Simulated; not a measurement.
# Nd2CrO4, r2SCAN: a self-consistent calculation at fixed positions

Program: an electronic-structure code (development build), plane waves with its own PAW datasets. The cell is a known structure type with other elements put in, at an estimated volume. It was generated, and needn't be a real material.

## Input

Lengths are in Å, energies in eV and positions fractional. Keys for the starting density, mixing and convergence are left out.

```yaml
crystal:
  lattice:
    - [0.0, 3.90315062, 0.0]
    - [3.90315062, 0.0, 0.0]
    - [1.95157581, 1.95157581, -5.91994629]
  atoms:
    - { symbol: Nd, position: [0.35, 0.35, 0.3] }
    - { symbol: Nd, position: [0.65, 0.65, 0.7] }
    - { symbol: Cr, position: [0.0, 0.0, 0.0] }
    - { symbol: O, position: [0.75, 0.25, 0.5] }
    - { symbol: O, position: [0.25, 0.75, 0.5] }
    - { symbol: O, position: [0.5, 0.0, 0.0] }
    - { symbol: O, position: [0.0, 0.5, 0.0] }
kpoints:
  mp_grid: { grid: [5, 5, 3], shift: [0.0, 0.0, 0.0] }
magnetization:
  spin_polarized: true
scf:
  occupations: { method: gaussian, width: 0.1272 }
hamiltonian:
  pseudopotentials: { kind: paw }
  xc: r2scan
basis:
  ecutwfc: 500
```

## Result

- Free energy: -20359.1363 eV per cell, -2908.4480 eV per atom (its zero depends on the PAW datasets)
- Energy extrapolated to zero smearing: -20359.1363 eV per cell
- Valence electrons: 66
- k-points at the start of the run: 24
- Spin: collinear
- Total spin moment of the cell: about -2.0 μB

Electrons near each atom are the smooth valence density's integral over a sphere (radii in Å: Nd 1.40, Cr 1.40, O 0.95). The spheres may overlap, only waves up to 11 Å⁻¹ are summed, and the values aren't ionic charges. The spin moments are the program's own, from other spheres that don't overlap.

| Atom | Electrons | Spin moment, μB |
|---|---|---|
| Nd 1 | 11.67 | -2.85 |
| Nd 2 | 11.67 | -2.85 |
| Cr 3 | 13.94 | 2.80 |
| O 4 | 5.79 | 0.06 |
| O 5 | 5.79 | 0.06 |
| O 6 | 5.79 | 0.05 |
| O 7 | 5.79 | 0.05 |

Long-wave Fourier components of the smooth valence density, as its integral over the cell times exp(-iG·r), in electrons:

| h k l | d, Å | Re | Im |
|---|---|---|---|
| 0 0 1 | 5.920 | 5.40 | 0.00 |
| 0 1 0 | 3.707 | 0.79 | 0.00 |
| 0 1 1 | 3.707 | 0.79 | 0.00 |
| 1 0 0 | 3.707 | 0.79 | 0.00 |
| 1 0 1 | 3.707 | 0.79 | 0.00 |
| 0 0 2 | 2.960 | 16.9 | 0.00 |
| 0 1 2 | 2.775 | 20.2 | 0.00 |
| 0 1 -1 | 2.775 | 20.2 | 0.00 |
| 1 0 2 | 2.775 | 20.2 | 0.00 |
| 1 0 -1 | 2.775 | 20.2 | 0.00 |
| 1 1 1 | 2.760 | 3.34 | 0.00 |
| 1 -1 0 | 2.760 | 3.34 | 0.00 |
| 1 1 0 | 2.502 | 5.20 | 0.00 |
| 1 -1 1 | 2.502 | 5.21 | 0.00 |

A later search on this cell and these settings reached a state 5.0 meV per atom lower, so the state above isn't the ground state. An open f shell has many self-consistent states, and a run often ends in a higher one.
